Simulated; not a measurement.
# CrCaF6, r2SCAN +U: a self-consistent calculation at fixed positions

Program: an electronic-structure code (development build), plane waves with its own PAW datasets. The cell matches entry 1525280 of the Crystallography Open Database, at 1.009 times its volume per atom.

## Input

Lengths are in Å, energies in eV and positions fractional. Keys for the starting density, mixing and convergence are left out.

```yaml
crystal:
  lattice:
    - [2.67581803, 1.54488374, 4.73149417]
    - [-2.67581803, 1.54488374, 4.73149417]
    - [0.0, -3.08976748, 4.73149417]
  atoms:
    - { symbol: Cr, position: [0.0, 0.0, 0.0] }
    - { symbol: Ca, position: [0.5, 0.5, 0.5] }
    - { symbol: F, position: [0.22, 0.63, 0.925] }
    - { symbol: F, position: [0.925, 0.22, 0.63] }
    - { symbol: F, position: [0.63, 0.925, 0.22] }
    - { symbol: F, position: [0.78, 0.37, 0.075] }
    - { symbol: F, position: [0.075, 0.78, 0.37] }
    - { symbol: F, position: [0.37, 0.075, 0.78] }
kpoints:
  mp_grid: { grid: [4, 4, 4], shift: [0.0, 0.0, 0.0] }
magnetization:
  spin_polarized: true
scf:
  occupations: { method: fermi_dirac }
hamiltonian:
  pseudopotentials: { kind: paw }
  xc: r2scan
  hubbard:
    projectors: all-electron-ortho-atomic
    sites: [{ species: Cr, l: d, u_eff: 3.89 }]
basis:
  ecutwfc: 500
```

## Result

- Free energy: -10068.8230 eV per cell, -1258.6029 eV per atom (its zero depends on the PAW datasets)
- Energy extrapolated to zero smearing: -10068.8229 eV per cell
- Valence electrons: 66
- k-points at the start of the run: 14
- Spin: collinear
- Total spin moment of the cell: about 2.0 μB

Electrons near each atom are the smooth valence density's integral over a sphere (radii in Å: Cr 1.40, Ca 1.40, F 0.96). The spheres may overlap, only waves up to 11 Å⁻¹ are summed, and the values aren't ionic charges. The spin moments are the program's own, from other spheres that don't overlap.

| Atom | Electrons | Spin moment, μB |
|---|---|---|
| Cr 1 | 14.09 | 1.81 |
| Ca 2 | 8.44 | 0.00 |
| F 3 | 6.72 | -0.03 |
| F 4 | 6.72 | -0.03 |
| F 5 | 6.72 | -0.03 |
| F 6 | 6.72 | -0.03 |
| F 7 | 6.72 | -0.03 |
| F 8 | 6.72 | -0.03 |

Eigenvalues of the Hubbard occupation matrices (spin up; spin down):

- Cr 1 3d: 0.28 0.34 0.34 0.97 0.97; 0.11 0.11 0.14 0.26 0.26

Long-wave Fourier components of the smooth valence density, as its integral over the cell times exp(-iG·r), in electrons:

| h k l | d, Å | Re | Im |
|---|---|---|---|
| 1 1 1 | 4.731 | 9.84 | 0.00 |
| 0 0 1 | 4.406 | 8.71 | 0.00 |
| 0 1 0 | 4.406 | 8.71 | 0.00 |
| 1 0 0 | 4.406 | 8.71 | 0.00 |
| 1 0 1 | 3.881 | 20.1 | 0.00 |
| 0 1 1 | 3.881 | 20.1 | 0.00 |
| 1 1 0 | 3.881 | 20.1 | 0.00 |
| 1 1 2 | 2.818 | 12.5 | 0.00 |
| 1 2 1 | 2.818 | 12.5 | 0.00 |
| 2 1 1 | 2.818 | 12.5 | 0.00 |
| 0 1 -1 | 2.676 | -0.97 | 0.00 |
| 1 0 -1 | 2.676 | -0.97 | 0.00 |
| 1 -1 0 | 2.676 | -0.97 | 0.00 |
| 2 1 2 | 2.421 | 0.16 | 0.00 |

This state isn't known to be the ground state.
